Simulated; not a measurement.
# Ga4P4Te4, PBE: a self-consistent calculation at fixed positions

Program: an electronic-structure code (development build), plane waves with its own PAW datasets. The cell is a known structure type with other elements put in, at an estimated volume. It was generated, and needn't be a real material.

## Input

Lengths are in Å, energies in eV and positions fractional. Keys for the starting density, mixing and convergence are left out.

```yaml
crystal:
  lattice:
    - [7.114237, 0.0, 0.0]
    - [0.0, 3.811585, 0.0]
    - [0.0, 0.0, 9.333726]
  atoms:
    - { symbol: Ga, position: [0.22858, 0.25, 0.34132] }
    - { symbol: Ga, position: [0.27142, 0.75, 0.84132] }
    - { symbol: Ga, position: [0.72858, 0.25, 0.15868] }
    - { symbol: Ga, position: [0.77142, 0.75, 0.65868] }
    - { symbol: P, position: [0.09515, 0.25, 0.03922] }
    - { symbol: P, position: [0.40485, 0.75, 0.53922] }
    - { symbol: P, position: [0.59515, 0.25, 0.46078] }
    - { symbol: P, position: [0.90485, 0.75, 0.96078] }
    - { symbol: Te, position: [0.08657, 0.25, 0.64842] }
    - { symbol: Te, position: [0.41343, 0.75, 0.14842] }
    - { symbol: Te, position: [0.58657, 0.25, 0.85158] }
    - { symbol: Te, position: [0.91343, 0.75, 0.35158] }
kpoints:
  mp_grid: { grid: [3, 5, 2], shift: [0.0, 0.0, 0.5] }
magnetization:
  spin_polarized: false
scf:
  occupations: { method: fermi_dirac }
  lower_state_search: "off"
hamiltonian:
  pseudopotentials: { kind: paw }
  xc: pbe
basis:
  ecutwfc: 420
```

## Result

- Free energy: -46071.7195 eV per cell, -3839.3100 eV per atom (its zero depends on the PAW datasets)
- Energy extrapolated to zero smearing: -46071.5716 eV per cell
- Valence electrons: 136
- k-points at the start of the run: 6
- Spin: not polarised

Electrons near each atom are the smooth valence density's integral over a sphere (radii in Å: Ga 1.40, P 1.39, Te 1.40). The spheres may overlap, only waves up to 11 Å⁻¹ are summed, and the values aren't ionic charges.

| Atom | Electrons |
|---|---|
| Ga 1 | 11.81 |
| Ga 2 | 11.81 |
| Ga 3 | 11.81 |
| Ga 4 | 11.81 |
| P 5 | 4.29 |
| P 6 | 4.29 |
| P 7 | 4.29 |
| P 8 | 4.29 |
| Te 9 | 14.04 |
| Te 10 | 14.04 |
| Te 11 | 14.04 |
| Te 12 | 14.04 |

Long-wave Fourier components of the smooth valence density, as its integral over the cell times exp(-iG·r), in electrons:

| h k l | d, Å | Re | Im |
|---|---|---|---|
| 1 0 1 | 5.658 | -18.8 | 0.00 |
| 1 0 -1 | 5.658 | -18.8 | 0.00 |
| 0 0 2 | 4.667 | -21.0 | 0.00 |
| 1 0 2 | 3.902 | 11.6 | 0.00 |
| 1 0 -2 | 3.902 | -11.6 | 0.00 |
| 2 0 0 | 3.557 | -14.6 | 0.00 |
| 0 1 1 | 3.529 | -1.02 | 0.00 |
| 0 1 -1 | 3.529 | 1.02 | 0.00 |
| 2 0 1 | 3.324 | 18.5 | 0.00 |
| 2 0 -1 | 3.324 | -18.5 | 0.00 |
| 1 1 1 | 3.161 | 27.8 | 0.00 |
| 1 1 -1 | 3.161 | 27.8 | 0.00 |
| 1 -1 1 | 3.161 | -27.8 | 0.00 |
| 1 -1 -1 | 3.161 | -27.8 | 0.00 |

This state isn't known to be the ground state.
